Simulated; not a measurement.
# Cs2InNaF5O, r2SCAN: a self-consistent calculation at fixed positions

Program: an electronic-structure code (development build), plane waves with its own PAW datasets. The cell is a crystal's, with a point defect. It was generated, and needn't be a real material.

## Input

Lengths are in Å, energies in eV and positions fractional. Keys for the starting density, mixing and convergence are left out.

```yaml
crystal:
  lattice:
    - [0.051326, 4.384745, 4.464447]
    - [4.4998, -0.018613, 4.534385]
    - [4.543437, 4.49832, -0.06225]
  atoms:
    - { symbol: Cs, position: [0.252535, 0.249942, 0.257894] }
    - { symbol: Cs, position: [0.754189, 0.742779, 0.748412] }
    - { symbol: In, position: [0.984149, 0.010019, 0.00121] }
    - { symbol: Na, position: [0.487692, 0.512073, 0.50228] }
    - { symbol: F, position: [0.774596, 0.23559, 0.225858] }
    - { symbol: F, position: [0.237087, 0.765798, 0.225803] }
    - { symbol: O, position: [0.23762, 0.781046, 0.758698] }
    - { symbol: F, position: [0.763316, 0.222822, 0.775325] }
    - { symbol: F, position: [0.216232, 0.231756, 0.774084] }
    - { symbol: F, position: [0.77567, 0.770562, 0.236746] }
kpoints:
  mp_grid: { grid: [4, 4, 4], shift: [0.0, 0.0, 0.5] }
magnetization:
  spin_polarized: false
scf:
  occupations: { method: gaussian, width: 0.0368 }
  lower_state_search: "off"
hamiltonian:
  pseudopotentials: { kind: paw }
  xc: r2scan
basis:
  ecutwfc: 500
```

## Result

- Free energy: -23097.6741 eV per cell, -2309.7674 eV per atom (its zero depends on the PAW datasets)
- Energy extrapolated to zero smearing: -23097.6696 eV per cell
- Valence electrons: 81
- k-points at the start of the run: 32
- Spin: not polarised

Electrons near each atom are the smooth valence density's integral over a sphere (radii in Å: Cs 1.40, In 1.40, Na 1.40, F 0.96, O 0.95). The spheres may overlap, only waves up to 11 Å⁻¹ are summed, and the values aren't ionic charges.

| Atom | Electrons |
|---|---|
| Cs 1 | 6.69 |
| Cs 2 | 6.69 |
| In 3 | 11.86 |
| Na 4 | 8.26 |
| F 5 | 6.75 |
| F 6 | 6.73 |
| O 7 | 5.42 |
| F 8 | 6.76 |
| F 9 | 6.74 |
| F 10 | 6.75 |

Long-wave Fourier components of the smooth valence density, as its integral over the cell times exp(-iG·r), in electrons:

| h k l | d, Å | Re | Im |
|---|---|---|---|
| 0 0 1 | 5.272 | 7.01 | -1.02 |
| 0 1 0 | 5.203 | 7.22 | -1.11 |
| 1 1 1 | 5.175 | 8.37 | -0.74 |
| 1 0 0 | 5.096 | 7.38 | 1.42 |
| 1 1 0 | 4.529 | 18.9 | -0.48 |
| 0 1 1 | 4.495 | 20.8 | -1.74 |
| 1 0 1 | 4.449 | 18.7 | 1.84 |
| 0 1 -1 | 3.221 | 9.71 | -2.32 |
| 1 1 2 | 3.196 | 11.7 | -1.47 |
| 1 2 1 | 3.194 | 11.9 | 0.81 |
| 1 0 -1 | 3.187 | 11.8 | 1.95 |
| 1 -1 0 | 3.129 | 11.2 | 2.94 |
| 2 1 1 | 3.128 | 9.45 | -0.07 |
| 1 1 -1 | 2.751 | -0.71 | 1.04 |

This state isn't known to be the ground state.
